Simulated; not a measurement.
# O4Cu4Cs4, r2SCAN +U: a self-consistent calculation at fixed positions

Program: an electronic-structure code (development build), plane waves with its own PAW datasets. The cell matches entry 1536958 of the Crystallography Open Database, at 0.983 times its volume per atom.

## Input

Lengths are in Å, energies in eV and positions fractional. Keys for the starting density, mixing and convergence are left out.

```yaml
crystal:
  lattice:
    - [2.93233719, 5.08921311, -5.05640514]
    - [2.93233719, -5.08921311, 0.0]
    - [2.93233719, 5.08921311, 5.05640514]
  atoms:
    - { symbol: O, position: [0.31195, 0.1261, 0.56195] }
    - { symbol: O, position: [0.81195, 0.1261, 0.06195] }
    - { symbol: O, position: [0.18805, 0.8739, 0.93805] }
    - { symbol: O, position: [0.68805, 0.8739, 0.43805] }
    - { symbol: Cu, position: [0.0, 0.0, 0.0] }
    - { symbol: Cu, position: [0.5, 0.0, 0.5] }
    - { symbol: Cu, position: [0.25, 0.0, 0.75] }
    - { symbol: Cu, position: [0.75, 0.0, 0.25] }
    - { symbol: Cs, position: [0.03925, 0.6715, 0.28925] }
    - { symbol: Cs, position: [0.53925, 0.6715, 0.78925] }
    - { symbol: Cs, position: [0.46075, 0.3285, 0.21075] }
    - { symbol: Cs, position: [0.96075, 0.3285, 0.71075] }
kpoints:
  mp_grid: { grid: [3, 4, 3], shift: [0.5, 0.5, 0.5] }
magnetization:
  spin_polarized: true
scf:
  occupations: { method: fermi_dirac }
hamiltonian:
  pseudopotentials: { kind: paw }
  xc: r2scan
  hubbard:
    projectors: all-electron-ortho-atomic
    sites: [{ species: Cu, l: d, u_eff: 6.14 }]
basis:
  ecutwfc: 500
```

## Result

- Free energy: -51541.8614 eV per cell, -4295.1551 eV per atom (its zero depends on the PAW datasets)
- Energy extrapolated to zero smearing: -51541.8614 eV per cell
- Valence electrons: 136
- k-points at the start of the run: 12
- Spin: collinear, with every site's spin moment under 0.01 μB

Electrons near each atom are the smooth valence density's integral over a sphere (radii in Å: O 0.95, Cu 1.40, Cs 1.40). The spheres may overlap, only waves up to 11 Å⁻¹ are summed, and the values aren't ionic charges.

| Atom | Electrons |
|---|---|
| O 1 | 5.70 |
| O 2 | 5.70 |
| O 3 | 5.70 |
| O 4 | 5.70 |
| Cu 5 | 19.38 |
| Cu 6 | 19.38 |
| Cu 7 | 19.38 |
| Cu 8 | 19.38 |
| Cs 9 | 6.68 |
| Cs 10 | 6.68 |
| Cs 11 | 6.68 |
| Cs 12 | 6.68 |

Long-wave Fourier components of the smooth valence density, as its integral over the cell times exp(-iG·r), in electrons:

| h k l | d, Å | Re | Im |
|---|---|---|---|
| 1 -1 1 | 5.089 | 55.1 | 0.00 |
| 0 1 0 | 5.082 | 73.4 | 0.00 |
| 1 0 1 | 5.082 | 73.4 | 0.00 |
| 0 1 -2 | 3.587 | 33.9 | 0.00 |
| 2 -1 0 | 3.587 | -33.9 | 0.00 |
| 1 -2 1 | 2.937 | 56.1 | 0.00 |
| 2 -1 2 | 2.937 | 56.1 | 0.00 |
| 1 1 1 | 2.932 | 86.7 | 0.00 |
| 2 -2 2 | 2.545 | 34.7 | 0.00 |
| 0 2 0 | 2.541 | 48.9 | 0.00 |
| 2 0 2 | 2.541 | 48.9 | 0.00 |
| 0 2 -2 | 2.539 | 11.2 | 0.00 |
| 1 -1 3 | 2.539 | 11.2 | 0.00 |
| 2 -2 0 | 2.539 | -11.2 | 0.00 |

This state isn't known to be the ground state.
